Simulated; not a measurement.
# MnC2N2S2, a composed functional: a self-consistent calculation at fixed positions

Program: an electronic-structure code (development build), plane waves with its own PAW datasets. The cell is a known structure type with other elements put in, at an estimated volume. It was generated, and needn't be a real material.

## Input

Lengths are in Å, energies in eV and positions fractional. Keys for the starting density, mixing and convergence are left out.

```yaml
crystal:
  lattice:
    - [3.90558161, 0.0, 0.0]
    - [1.65611912, 5.17349279, 0.0]
    - [0.51986834, 1.10216132, 5.92764851]
  atoms:
    - { symbol: Mn, position: [0.0, 0.0, 0.0] }
    - { symbol: C, position: [0.22451, 0.51547, 0.78756] }
    - { symbol: C, position: [0.77549, 0.48453, 0.21244] }
    - { symbol: "N", position: [0.84415, 0.28463, 0.15861] }
    - { symbol: "N", position: [0.15585, 0.71537, 0.84139] }
    - { symbol: S, position: [0.32667, 0.22294, 0.71543] }
    - { symbol: S, position: [0.67333, 0.77706, 0.28457] }
kpoints:
  mp_grid: { grid: [5, 4, 3], shift: [0.5, 0.5, 0.5] }
magnetization:
  spin_polarized: false
scf:
  occupations: { method: fermi_dirac }
  lower_state_search: "off"
hamiltonian:
  pseudopotentials: { kind: paw }
  xc: { exchange: { rpw86: 0.71, b88: 0.29 }, correlation: lyp }
basis:
  ecutwfc: 420
```

## Result

- Free energy: -7029.6390 eV per cell, -1004.2341 eV per atom (its zero depends on the PAW datasets)
- Energy extrapolated to zero smearing: -7029.5309 eV per cell
- Valence electrons: 45
- k-points at the start of the run: 30
- Spin: not polarised

Electrons near each atom are the smooth valence density's integral over a sphere (radii in Å: Mn 1.40, C 1.06, N 1.02, S 1.32). The spheres may overlap, only waves up to 11 Å⁻¹ are summed, and the values aren't ionic charges.

| Atom | Electrons |
|---|---|
| Mn 1 | 14.81 |
| C 2 | 4.96 |
| C 3 | 4.96 |
| N 4 | 5.48 |
| N 5 | 5.48 |
| S 6 | 5.62 |
| S 7 | 5.62 |

Long-wave Fourier components of the smooth valence density, as the integral over the cell of the density times exp(-iG·r), in electrons:

| h k l | d, Å | Re | Im |
|---|---|---|---|
| 0 0 1 | 5.928 | 17.8 | 0.00 |
| 0 1 0 | 5.086 | 6.17 | 0.00 |
| 0 1 1 | 4.264 | 9.86 | 0.00 |
| 1 0 0 | 3.718 | 13.7 | 0.00 |
| 0 1 -1 | 3.552 | 9.39 | 0.00 |
| 1 1 0 | 3.540 | 10.0 | 0.00 |
| 1 1 1 | 3.267 | 3.85 | 0.00 |
| 1 0 1 | 3.189 | 28.0 | 0.00 |
| 1 0 -1 | 3.112 | -0.62 | 0.00 |
| 0 0 2 | 2.964 | -0.90 | 0.00 |
| 1 1 -1 | 2.853 | 22.8 | 0.00 |
| 0 1 2 | 2.792 | 5.71 | 0.00 |
| 1 -1 0 | 2.652 | 6.30 | 0.00 |
| 0 2 0 | 2.543 | 3.85 | 0.00 |

This state isn't known to be the ground state. Spin polarisation was switched off, and a magnetic state may lie much lower.
